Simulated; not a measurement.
# CoF6Zn, r2SCAN +U: a self-consistent calculation at fixed positions

Program: an electronic-structure code (development build), plane waves with its own PAW datasets. The cell is a known structure type with other elements put in, then strained and with its atoms displaced. It was generated, and needn't be a real material.

## Input

Lengths are in Å, energies in eV and positions fractional. Keys for the starting density, mixing and convergence are left out.

```yaml
crystal:
  lattice:
    - [2.498666, 4.238266, 0.006796]
    - [-2.569335, 4.279067, 0.031801]
    - [0.000426, -2.818498, 4.401255]
  atoms:
    - { symbol: Co, position: [0.983947, 0.992518, 0.013919] }
    - { symbol: F, position: [0.210282, 0.661286, 0.748285] }
    - { symbol: F, position: [0.854847, 0.262658, 0.74831] }
    - { symbol: F, position: [0.673139, 0.861948, 0.740798] }
    - { symbol: F, position: [0.789347, 0.356984, 0.257451] }
    - { symbol: F, position: [0.176749, 0.750552, 0.253343] }
    - { symbol: F, position: [0.366304, 0.153736, 0.252779] }
    - { symbol: Zn, position: [0.508588, 0.502363, 0.495244] }
kpoints:
  mp_grid: { grid: [5, 4, 4], shift: [0.5, 0.5, 0.0] }
magnetization:
  spin_polarized: true
scf:
  occupations: { method: fermi_dirac, width: 0.0349 }
hamiltonian:
  pseudopotentials: { kind: paw }
  xc: r2scan
  hubbard:
    projectors: all-electron-ortho-atomic
    sites: [{ species: Co, l: d, u_eff: 6.68 }]
basis:
  ecutwfc: 500
```

## Result

- Free energy: -13311.4678 eV per cell, -1663.9335 eV per atom (its zero depends on the PAW datasets)
- Energy extrapolated to zero smearing: -13311.4649 eV per cell
- Valence electrons: 71
- k-points at the start of the run: 40
- Spin: collinear
- Total spin moment of the cell: about 3.0 μB

Electrons near each atom are the smooth valence density's integral over a sphere (radii in Å: Co 1.39, F 0.96, Zn 1.40). The spheres may overlap, only waves up to 11 Å⁻¹ are summed, and the values aren't ionic charges. The spin moments are the program's own, from other spheres that don't overlap.

| Atom | Electrons | Spin moment, μB |
|---|---|---|
| Co 1 | 17.93 | 2.98 |
| F 2 | 6.74 | -0.02 |
| F 3 | 6.71 | -0.14 |
| F 4 | 6.83 | 0.06 |
| F 5 | 6.78 | 0.05 |
| F 6 | 6.82 | -0.01 |
| F 7 | 6.73 | -0.10 |
| Zn 8 | 12.29 | -0.23 |

Eigenvalues of the Hubbard occupation matrices (spin up; spin down):

- Co 1 3d: 0.96 0.97 0.99 0.99 1.00; 0.09 0.10 0.21 0.27 1.00

Long-wave Fourier components of the smooth valence density, as its integral over the cell times exp(-iG·r), in electrons:

| h k l | d, Å | Re | Im |
|---|---|---|---|
| 0 0 1 | 4.414 | 3.28 | -1.50 |
| 0 1 0 | 4.180 | 4.20 | 0.82 |
| 1 0 0 | 4.106 | 6.80 | 2.09 |
| 1 1 -1 | 4.043 | 7.05 | 4.46 |
| 0 1 -1 | 3.634 | 29.1 | 0.79 |
| 1 0 -1 | 3.627 | 30.0 | -0.91 |
| 1 1 0 | 3.596 | 27.6 | 1.58 |
| 0 1 1 | 2.659 | 12.8 | 0.06 |
| 1 0 1 | 2.623 | 12.0 | 1.54 |
| 1 1 -2 | 2.602 | 13.0 | 1.69 |
| 1 -1 0 | 2.534 | 3.85 | 0.02 |
| 1 2 -1 | 2.494 | 4.56 | 5.22 |
| 2 1 -1 | 2.460 | 8.75 | 4.41 |
| 1 0 -2 | 2.262 | 0.76 | 3.30 |

This state isn't known to be the ground state.
